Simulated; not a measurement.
# Pr2Rh4, r2SCAN: a self-consistent calculation at fixed positions

Program: an electronic-structure code (development build), plane waves with its own PAW datasets. The cell is a known structure type with other elements put in, at an estimated volume. It was generated, and needn't be a real material.

## Input

Lengths are in Å, energies in eV and positions fractional. Keys for the starting density, mixing and convergence are left out.

```yaml
crystal:
  lattice:
    - [0.0, 3.814485, 3.814485]
    - [3.814485, 0.0, 3.814485]
    - [3.814485, 3.814485, 0.0]
  atoms:
    - { symbol: Pr, position: [0.0, 0.0, 0.0] }
    - { symbol: Pr, position: [0.25, 0.25, 0.25] }
    - { symbol: Rh, position: [0.625, 0.625, 0.625] }
    - { symbol: Rh, position: [0.125, 0.625, 0.625] }
    - { symbol: Rh, position: [0.625, 0.625, 0.125] }
    - { symbol: Rh, position: [0.625, 0.125, 0.625] }
kpoints:
  mp_grid: { grid: [4, 4, 4], shift: [0.0, 0.0, 0.0] }
magnetization:
  spin_polarized: false
scf:
  occupations: { method: gaussian, width: 0.0113 }
  lower_state_search: standard
hamiltonian:
  pseudopotentials: { kind: paw }
  xc: r2scan
basis:
  ecutwfc: 500
```

## Result

- Free energy: -39560.2066 eV per cell, -6593.3678 eV per atom (its zero depends on the PAW datasets)
- Energy extrapolated to zero smearing: -39560.2059 eV per cell
- Valence electrons: 94
- k-points at the start of the run: 8
- Spin: not polarised

Electrons near each atom are the smooth valence density's integral over a sphere (radii in Å: Pr 1.40, Rh 1.40). The spheres may overlap, only waves up to 11 Å⁻¹ are summed, and the values aren't ionic charges.

| Atom | Electrons |
|---|---|
| Pr 1 | 10.49 |
| Pr 2 | 10.49 |
| Rh 3 | 16.36 |
| Rh 4 | 16.36 |
| Rh 5 | 16.36 |
| Rh 6 | 16.36 |

Long-wave Fourier components of the smooth valence density, as its integral over the cell times exp(-iG·r), in electrons:

| h k l | d, Å | Re | Im |
|---|---|---|---|
| 0 0 1 | 4.405 | -10.8 | 10.8 |
| 0 1 0 | 4.405 | -10.8 | 10.8 |
| 1 0 0 | 4.405 | -10.8 | 10.8 |
| 1 1 1 | 4.405 | -10.8 | -10.8 |
| 0 1 -1 | 2.697 | 9.26 | 0.00 |
| 1 0 -1 | 2.697 | 9.26 | 0.00 |
| 1 1 2 | 2.697 | 9.26 | 0.00 |
| 1 2 1 | 2.697 | 9.26 | 0.00 |
| 1 -1 0 | 2.697 | 9.26 | 0.00 |
| 2 1 1 | 2.697 | 9.26 | 0.00 |
| 0 1 2 | 2.300 | 14.9 | 14.9 |
| 0 2 1 | 2.300 | 14.9 | 14.9 |
| 1 0 2 | 2.300 | 14.9 | 14.9 |
| 1 1 -1 | 2.300 | 14.9 | -14.9 |

This state isn't known to be the ground state.
